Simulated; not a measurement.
# Si4Ta4Ir4, a composed functional: a self-consistent calculation at fixed positions

Program: an electronic-structure code (development build), plane waves with its own PAW datasets. The cell is a slab in vacuum. It was generated, and needn't be a real material.

## Input

Lengths are in Å, energies in eV and positions fractional. Keys for the starting density, mixing and convergence are left out.

```yaml
crystal:
  lattice:
    - [6.349645, 0.0, 0.0]
    - [0.059825, 7.238247, 0.0]
    - [0.0, 0.0, 19.18899304]
  atoms:
    - { symbol: Si, position: [0.754333, 0.630884, 0.44446753] }
    - { symbol: Si, position: [0.778018, 0.160582, 0.55687192] }
    - { symbol: Si, position: [0.229114, 0.889149, 0.45802633] }
    - { symbol: Si, position: [0.275664, 0.377138, 0.55628654] }
    - { symbol: Ta, position: [0.957684, 0.318971, 0.44776567] }
    - { symbol: Ta, position: [0.49846, 0.814748, 0.55703773] }
    - { symbol: Ta, position: [0.465504, 0.174134, 0.44441202] }
    - { symbol: Ta, position: [0.012725, 0.671678, 0.53891847] }
    - { symbol: Ir, position: [0.33128, 0.554217, 0.45835001] }
    - { symbol: Ir, position: [0.186921, 0.063721, 0.55054669] }
    - { symbol: Ir, position: [0.840776, 0.926227, 0.44296228] }
    - { symbol: Ir, position: [0.667702, 0.437027, 0.54856852] }
kpoints:
  mp_grid: { grid: [3, 3, 1], shift: [0.5, 0.0, 0.0] }
magnetization:
  spin_polarized: false
scf:
  occupations: { method: fermi_dirac }
  lower_state_search: "off"
hamiltonian:
  pseudopotentials: { kind: paw }
  xc: { exchange: pbe, correlation: lyp }
efield:
  axis: 3
  dipole_correction: true
basis:
  ecutwfc: 420
```

## Result

- Free energy: -89903.7839 eV per cell, -7491.9820 eV per atom (its zero depends on the PAW datasets)
- Energy extrapolated to zero smearing: -89903.5200 eV per cell
- Valence electrons: 136
- k-points at the start of the run: 5
- Spin: not polarised

Electrons near each atom are the smooth valence density's integral over a sphere (radii in Å: Si 1.40, Ta 1.40, Ir 1.40). The spheres may overlap, only waves up to 11 Å⁻¹ are summed, and the values aren't ionic charges.

| Atom | Electrons |
|---|---|
| Si 1 | 3.89 |
| Si 2 | 3.76 |
| Si 3 | 4.09 |
| Si 4 | 3.77 |
| Ta 5 | 11.02 |
| Ta 6 | 10.95 |
| Ta 7 | 10.95 |
| Ta 8 | 11.19 |
| Ir 9 | 16.10 |
| Ir 10 | 16.21 |
| Ir 11 | 16.03 |
| Ir 12 | 16.26 |

Long-wave Fourier components of the smooth valence density, as its integral over the cell times exp(-iG·r), in electrons:

| h k l | d, Å | Re | Im |
|---|---|---|---|
| 0 0 1 | 19.189 | -127 | -0.49 |
| 0 0 2 | 9.595 | 101 | 0.82 |
| 0 1 0 | 7.238 | -1.53 | -0.37 |
| 0 1 1 | 6.772 | -0.01 | -0.88 |
| 0 1 -1 | 6.772 | 4.07 | 1.13 |
| 0 0 3 | 6.396 | -67.0 | -0.85 |
| 1 0 0 | 6.349 | -0.40 | -1.67 |
| 1 0 1 | 6.028 | 2.26 | -0.40 |
| 1 0 -1 | 6.028 | -1.82 | 4.36 |
| 0 1 2 | 5.778 | 0.41 | 2.22 |
| 0 1 -2 | 5.778 | -7.08 | -1.15 |
| 1 0 2 | 5.295 | -3.14 | 1.28 |
| 1 0 -2 | 5.295 | 3.69 | -6.83 |
| 0 0 4 | 4.797 | 31.1 | 0.55 |

This state isn't known to be the ground state.
